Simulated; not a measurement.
# InN, PBE: a self-consistent calculation at fixed positions

Program: an electronic-structure code (development build), plane waves with its own PAW datasets. The cell is a known structure type with other elements put in, then strained and with its atoms displaced. It was generated, and needn't be a real material.

## Input

Lengths are in Å, energies in eV and positions fractional. Keys for the starting density, mixing and convergence are left out.

```yaml
crystal:
  lattice:
    - [-0.069571, 2.531148, 2.48801]
    - [2.420835, -0.01012, 2.428559]
    - [2.399534, 2.450396, 0.011181]
  atoms:
    - { symbol: In, position: [0.91539, 0.032208, 0.991253] }
    - { symbol: "N", position: [0.490237, 0.51795, 0.497093] }
kpoints:
  mp_grid: { grid: [6, 6, 6], shift: [0.0, 0.5, 0.0] }
magnetization:
  spin_polarized: false
scf:
  occupations: { method: cold, width: 0.0146 }
  lower_state_search: "off"
hamiltonian:
  pseudopotentials: { kind: paw }
  xc: pbe
basis:
  ecutwfc: 420
```

## Result

- Free energy: -5980.9538 eV per cell, -2990.4769 eV per atom (its zero depends on the PAW datasets)
- Energy extrapolated to zero smearing: -5980.9538 eV per cell
- Valence electrons: 18
- k-points at the start of the run: 108
- Spin: not polarised

Electrons near each atom are the smooth valence density's integral over a sphere (radii in Å: In 1.40, N 1.02). The spheres may overlap, only waves up to 11 Å⁻¹ are summed, and the values aren't ionic charges.

| Atom | Electrons |
|---|---|
| In 1 | 11.33 |
| N 2 | 4.66 |

Long-wave Fourier components of the smooth valence density, as the integral over the cell of the density times exp(-iG·r), in electrons:

| h k l | d, Å | Re | Im |
|---|---|---|---|
| 1 0 0 | 2.926 | 2.96 | 3.53 |
| 0 1 0 | 2.833 | 3.74 | -1.07 |
| 1 1 1 | 2.818 | 3.35 | 2.78 |
| 0 0 1 | 2.802 | 3.83 | 0.33 |
| 1 0 1 | 2.494 | 8.08 | 3.72 |
| 1 1 0 | 2.452 | 8.63 | 1.86 |
| 0 1 1 | 2.443 | 8.85 | -1.16 |
| 1 -1 0 | 1.778 | 4.50 | 2.95 |
| 2 1 1 | 1.773 | 3.96 | 3.22 |
| 1 0 -1 | 1.747 | 4.93 | 1.85 |
| 0 1 -1 | 1.724 | 5.09 | -1.15 |
| 1 2 1 | 1.714 | 5.09 | 0.48 |
| 1 1 2 | 1.714 | 4.81 | 1.58 |
| 2 0 1 | 1.529 | 0.32 | 2.57 |

This state isn't known to be the ground state.
